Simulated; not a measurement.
# Mg2Sb2Ca, HSE06: a self-consistent calculation at fixed positions

Program: an electronic-structure code (development build), plane waves with its own PAW datasets. The cell is a known structure type with other elements put in, then strained and with its atoms displaced. It was generated, and needn't be a real material.

## Input

Lengths are in Å, energies in eV and positions fractional. Keys for the starting density, mixing and convergence are left out.

```yaml
crystal:
  lattice:
    - [2.355463, 4.034008, 0.022765]
    - [-2.427824, 4.075786, -0.020058]
    - [0.072717, 0.002654, 7.854193]
  atoms:
    - { symbol: Mg, position: [0.277306, 0.386437, 0.612777] }
    - { symbol: Mg, position: [0.650316, 0.673306, 0.32704] }
    - { symbol: Sb, position: [0.291436, 0.318423, 0.261616] }
    - { symbol: Sb, position: [0.684872, 0.702456, 0.716474] }
    - { symbol: Ca, position: [0.917532, 0.054702, 0.012081] }
kpoints:
  mp_grid: { grid: [3, 3, 1], shift: [0, 0, 0] }
magnetization:
  spin_polarized: false
scf:
  occupations: { method: methfessel_paxton, width: 0.0193 }
hamiltonian:
  pseudopotentials: { kind: paw }
  xc: hse06
basis:
  ecutwfc: 420
```

## Result

The hybrid ran on the mesh above. Its free energy and density were then corrected to a 5×4×3 mesh, by adding the change that a PBE run showed between the two meshes.

- Free energy: -18646.6269 eV per cell, -3729.3254 eV per atom (its zero depends on the PAW datasets)
- Valence electrons: 60
- k-points at the start of the run: 5
- Spin: not polarised

Electrons near each atom are the smooth valence density's integral over a sphere (radii in Å: Mg 1.40, Sb 1.40, Ca 1.40). The spheres may overlap, only waves up to 11 Å⁻¹ are summed, and the values aren't ionic charges.

| Atom | Electrons |
|---|---|
| Mg 1 | 8.95 |
| Mg 2 | 8.92 |
| Sb 3 | 13.33 |
| Sb 4 | 13.24 |
| Ca 5 | 8.27 |

Long-wave Fourier components of the smooth valence density, as the integral over the cell of the density times exp(-iG·r), in electrons:

| h k l | d, Å | Re | Im |
|---|---|---|---|
| 0 0 1 | 7.853 | -6.46 | -3.01 |
| 0 1 0 | 4.151 | -11.3 | 0.01 |
| 1 0 0 | 4.088 | -7.35 | 1.48 |
| 1 1 0 | 4.054 | -17.9 | 0.75 |
| 0 0 2 | 3.927 | -17.3 | -5.21 |
| 0 1 -1 | 3.694 | 23.2 | -3.17 |
| 1 0 1 | 3.650 | 0.90 | 6.08 |
| 0 1 1 | 3.647 | 2.91 | -2.65 |
| 1 1 1 | 3.604 | 15.8 | 0.50 |
| 1 0 -1 | 3.602 | 18.1 | 3.36 |
| 1 1 -1 | 3.601 | 10.1 | -0.01 |
| 0 1 -2 | 2.875 | 17.2 | -7.95 |
| 1 0 2 | 2.855 | 5.39 | -2.41 |
| 0 1 2 | 2.831 | 6.35 | -3.40 |

This state isn't known to be the ground state.
